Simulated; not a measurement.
# Ni3Sc2Hg2, PBE: a self-consistent calculation at fixed positions

Program: an electronic-structure code (development build), plane waves with its own PAW datasets. The cell is a stack of two films. It was generated, and needn't be a real material.

## Input

Lengths are in Å, energies in eV and positions fractional. Keys for the starting density, mixing and convergence are left out.

```yaml
crystal:
  lattice:
    - [3.08376, -0.013806, 0.012428]
    - [-0.017258, 3.885523, -0.033302]
    - [0.042824, -0.091796, 10.629238]
  atoms:
    - { symbol: Ni, position: [0.469306, 0.975827, 0.064404] }
    - { symbol: Ni, position: [0.481433, 0.940237, 0.316458] }
    - { symbol: Sc, position: [0.967564, 0.487484, 0.196117] }
    - { symbol: Sc, position: [0.961521, 0.412591, 0.443953] }
    - { symbol: Ni, position: [0.08071, 0.020476, 0.888657] }
    - { symbol: Hg, position: [0.526404, 0.51722, 0.885471] }
    - { symbol: Hg, position: [0.494819, 0.013258, 0.653764] }
kpoints:
  mp_grid: { grid: [6, 5, 2], shift: [0.0, 0.5, 0.0] }
magnetization:
  spin_polarized: false
scf:
  occupations: { method: methfessel_paxton, width: 0.2011 }
  lower_state_search: "off"
hamiltonian:
  pseudopotentials: { kind: paw }
  xc: pbe
basis:
  ecutwfc: 420
```

## Result

- Free energy: -49417.5086 eV per cell, -7059.6441 eV per atom (its zero depends on the PAW datasets)
- Energy extrapolated to zero smearing: -49417.5135 eV per cell
- Valence electrons: 116
- k-points at the start of the run: 32
- Spin: not polarised

Electrons near each atom are the smooth valence density's integral over a sphere (radii in Å: Ni 1.38, Sc 1.40, Hg 1.40). The spheres may overlap, only waves up to 11 Å⁻¹ are summed, and the values aren't ionic charges.

| Atom | Electrons |
|---|---|
| Ni 1 | 17.65 |
| Ni 2 | 17.59 |
| Sc 3 | 9.59 |
| Sc 4 | 9.51 |
| Ni 5 | 17.98 |
| Hg 6 | 18.90 |
| Hg 7 | 18.56 |

Long-wave Fourier components of the smooth valence density, as its integral over the cell times exp(-iG·r), in electrons:

| h k l | d, Å | Re | Im |
|---|---|---|---|
| 0 0 1 | 10.628 | 19.7 | 3.34 |
| 0 0 2 | 5.314 | -0.93 | 17.5 |
| 0 1 0 | 3.885 | 30.0 | 1.70 |
| 0 1 -1 | 3.669 | -1.61 | 1.14 |
| 0 1 1 | 3.629 | 8.78 | 6.09 |
| 0 0 3 | 3.543 | 7.98 | 16.2 |
| 0 1 -2 | 3.162 | -1.15 | 7.38 |
| 0 1 2 | 3.111 | -3.11 | -15.0 |
| 1 0 0 | 3.084 | -28.0 | -6.46 |
| 1 0 1 | 2.968 | -0.93 | -6.88 |
| 1 0 -1 | 2.955 | -5.88 | -5.20 |
| 1 0 2 | 2.676 | 7.25 | 9.08 |
| 1 0 -2 | 2.658 | 0.95 | -11.5 |
| 0 0 4 | 2.657 | -31.0 | 0.27 |

This state isn't known to be the ground state.
